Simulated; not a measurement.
# O3Cu2Rb2, PBEsol with spin-orbit coupling: a self-consistent calculation at fixed positions

Program: an electronic-structure code (development build), plane waves with its own PAW datasets. The cell is a known structure type with other elements put in, at an estimated volume. It was generated, and needn't be a real material.

## Input

Lengths are in Å, energies in eV and positions fractional. Keys for the starting density, mixing and convergence are left out.

```yaml
crystal:
  lattice:
    - [2.882425, 4.992506, 0.0]
    - [-2.882425, 4.992506, 0.0]
    - [0.0, -3.328334, 4.76805]
  atoms:
    - { symbol: O, position: [0.0, 0.0, 0.5] }
    - { symbol: O, position: [0.5, 0.0, 0.5] }
    - { symbol: O, position: [0.0, 0.5, 0.5] }
    - { symbol: Cu, position: [0.2351, 0.2351, 0.7053], spin: 1, spin_axis: [0.0, -0.57239, 0.81998] }
    - { symbol: Cu, position: [0.7649, 0.7649, 0.2947], spin: 1, spin_axis: [0.0, -0.57239, 0.81998] }
    - { symbol: Rb, position: [0.0, 0.0, 0.0] }
    - { symbol: Rb, position: [0.5, 0.5, 0.5] }
kpoints:
  mp_grid: { grid: [4, 4, 4], shift: [0.0, 0.0, 0.0] }
magnetization:
  noncollinear: true
  spin_orbit: true
scf:
  occupations: { method: fermi_dirac, width: 0.15 }
hamiltonian:
  pseudopotentials: { kind: paw_fr }
  xc: pbesol
basis:
  ecutwfc: 420
```

## Result

- Free energy: -21291.7950 eV per cell, -3041.6850 eV per atom (its zero depends on the PAW datasets)
- Energy extrapolated to zero smearing: -21291.6649 eV per cell
- Valence electrons: 74
- k-points at the start of the run: 24
- Spin: spinor wavefunctions, with every site's spin moment under 0.01 μB

Electrons near each atom are the smooth valence density's integral over a sphere (radii in Å: O 0.95, Cu 1.40, Rb 1.40). The spheres may overlap, only waves up to 11 Å⁻¹ are summed, and the values aren't ionic charges.

| Atom | Electrons |
|---|---|
| O 1 | 5.52 |
| O 2 | 5.52 |
| O 3 | 5.52 |
| Cu 4 | 18.79 |
| Cu 5 | 18.79 |
| Rb 6 | 7.51 |
| Rb 7 | 7.50 |

Long-wave Fourier components of the smooth valence density, as its integral over the cell times exp(-iG·r), in electrons:

| h k l | d, Å | Re | Im |
|---|---|---|---|
| 0 0 1 | 4.768 | -25.9 | 0.00 |
| 0 1 0 | 4.714 | 8.65 | 0.00 |
| 1 0 0 | 4.714 | 8.65 | 0.00 |
| 1 1 -1 | 4.714 | 8.65 | 0.00 |
| 1 1 0 | 4.094 | -25.4 | 0.00 |
| 0 1 -1 | 4.094 | -25.4 | 0.00 |
| 1 0 -1 | 4.094 | -25.4 | 0.00 |
| 0 1 1 | 2.907 | 30.2 | 0.00 |
| 1 0 1 | 2.907 | 30.2 | 0.00 |
| 1 1 -2 | 2.907 | 30.2 | 0.00 |
| 1 -1 0 | 2.882 | 31.9 | 0.00 |
| 1 2 -1 | 2.882 | 31.9 | 0.00 |
| 2 1 -1 | 2.882 | 31.9 | 0.00 |
| 1 1 1 | 2.482 | 15.5 | 0.00 |

This state isn't known to be the ground state.
